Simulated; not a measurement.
# ZrAl, PBE: a self-consistent calculation at fixed positions

Program: an electronic-structure code (development build), plane waves with its own PAW datasets. The cell is a known structure type with other elements put in, then strained and with its atoms displaced. It was generated, and needn't be a real material.

## Input

Lengths are in Å, energies in eV and positions fractional. Keys for the starting density, mixing and convergence are left out.

```yaml
crystal:
  lattice:
    - [-0.000166, 2.500369, 2.503107]
    - [2.486455, 0.0098, 2.49314]
    - [2.49986, 2.503808, -0.003605]
  atoms:
    - { symbol: Zr, position: [0.008645, 0.98965, 0.015369] }
    - { symbol: Al, position: [0.480247, 0.508477, 0.514835] }
kpoints:
  mp_grid: { grid: [6, 6, 6], shift: [0.0, 0.0, 0.5] }
magnetization:
  spin_polarized: false
scf:
  occupations: { method: fermi_dirac }
  lower_state_search: "off"
hamiltonian:
  pseudopotentials: { kind: paw }
  xc: pbe
basis:
  ecutwfc: 420
```

## Result

- Free energy: -4719.7482 eV per cell, -2359.8741 eV per atom (its zero depends on the PAW datasets)
- Energy extrapolated to zero smearing: -4719.7235 eV per cell
- Valence electrons: 15
- k-points at the start of the run: 108
- Spin: not polarised

Electrons near each atom are the smooth valence density's integral over a sphere (radii in Å: Zr 1.40, Al 1.40). The spheres may overlap, only waves up to 11 Å⁻¹ are summed, and the values aren't ionic charges.

| Atom | Electrons |
|---|---|
| Zr 1 | 10.61 |
| Al 2 | 2.95 |

Long-wave Fourier components of the smooth valence density, as its integral over the cell times exp(-iG·r), in electrons:

| h k l | d, Å | Re | Im |
|---|---|---|---|
| 0 0 1 | 2.891 | 5.22 | -0.51 |
| 1 0 0 | 2.886 | 5.23 | -0.37 |
| 1 1 1 | 2.885 | 5.21 | -0.48 |
| 0 1 0 | 2.870 | 5.19 | 0.40 |
| 1 1 0 | 2.500 | 4.79 | 0.07 |
| 1 0 1 | 2.497 | 4.73 | -0.68 |
| 0 1 1 | 2.493 | 4.76 | -0.18 |
| 1 0 -1 | 1.770 | 2.24 | 0.07 |
| 1 1 2 | 1.769 | 2.20 | -0.42 |
| 2 1 1 | 1.769 | 2.22 | -0.35 |
| 0 1 -1 | 1.764 | 2.19 | 0.38 |
| 1 2 1 | 1.760 | 2.21 | -0.04 |
| 1 -1 0 | 1.760 | 2.19 | -0.31 |
| 2 1 0 | 1.510 | 1.61 | -0.04 |

This state isn't known to be the ground state.
